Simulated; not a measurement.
# Ba, PBE: a self-consistent calculation at fixed positions

Program: an electronic-structure code (development build), plane waves with its own PAW datasets. The system is an isolated atom, molecule or cluster in a periodic box.

## Input

Lengths are in Å, energies in eV and positions fractional. Keys for the starting density, mixing and convergence are left out.

```yaml
crystal:
  lattice:
    - [6.344952, 0.0, 0.0]
    - [0.0, 9.540976, 0.0]
    - [0.0, 0.0, 9.404208]
  atoms:
    - { symbol: Ba, position: [0.797982, 0.979176, 0.500199] }
kpoints:
  mp_grid: { grid: [1, 1, 1], shift: [0.0, 0.0, 0.0] }
magnetization:
  spin_polarized: false
scf:
  occupations: { method: fermi_dirac }
  lower_state_search: "off"
hamiltonian:
  pseudopotentials: { kind: paw }
  xc: pbe
basis:
  ecutwfc: 420
```

## Result

- Free energy: -5948.4651 eV per cell, -5948.4651 eV per atom (its zero depends on the PAW datasets)
- Energy extrapolated to zero smearing: -5948.4622 eV per cell
- Valence electrons: 10
- k-points at the start of the run: 1
- Spin: not polarised

Electrons near each atom are the smooth valence density's integral over a sphere (radii in Å: Ba 1.40). The spheres may overlap, only waves up to 11 Å⁻¹ are summed, and the values aren't ionic charges.

| Atom | Electrons |
|---|---|
| Ba 1 | 7.19 |

Long-wave Fourier components of the smooth valence density, as its integral over the cell times exp(-iG·r), in electrons:

| h k l | d, Å | Re | Im |
|---|---|---|---|
| 0 1 0 | 9.541 | 8.51 | 1.12 |
| 0 0 1 | 9.404 | -8.54 | 0.01 |
| 0 1 1 | 6.698 | -7.44 | -0.97 |
| 0 1 -1 | 6.698 | -7.44 | -0.99 |
| 1 0 0 | 6.345 | 2.04 | 6.55 |
| 1 1 0 | 5.283 | 1.06 | 6.13 |
| 1 -1 0 | 5.283 | 2.61 | 5.65 |
| 1 0 1 | 5.260 | -1.85 | -5.92 |
| 1 0 -1 | 5.260 | -1.83 | -5.93 |
| 0 2 0 | 4.771 | 5.86 | 1.57 |
| 0 0 2 | 4.702 | 5.99 | -0.01 |
| 1 1 1 | 4.606 | -0.97 | -5.57 |
| 1 1 -1 | 4.606 | -0.95 | -5.57 |
| 1 -1 1 | 4.606 | -2.38 | -5.13 |

This state isn't known to be the ground state.
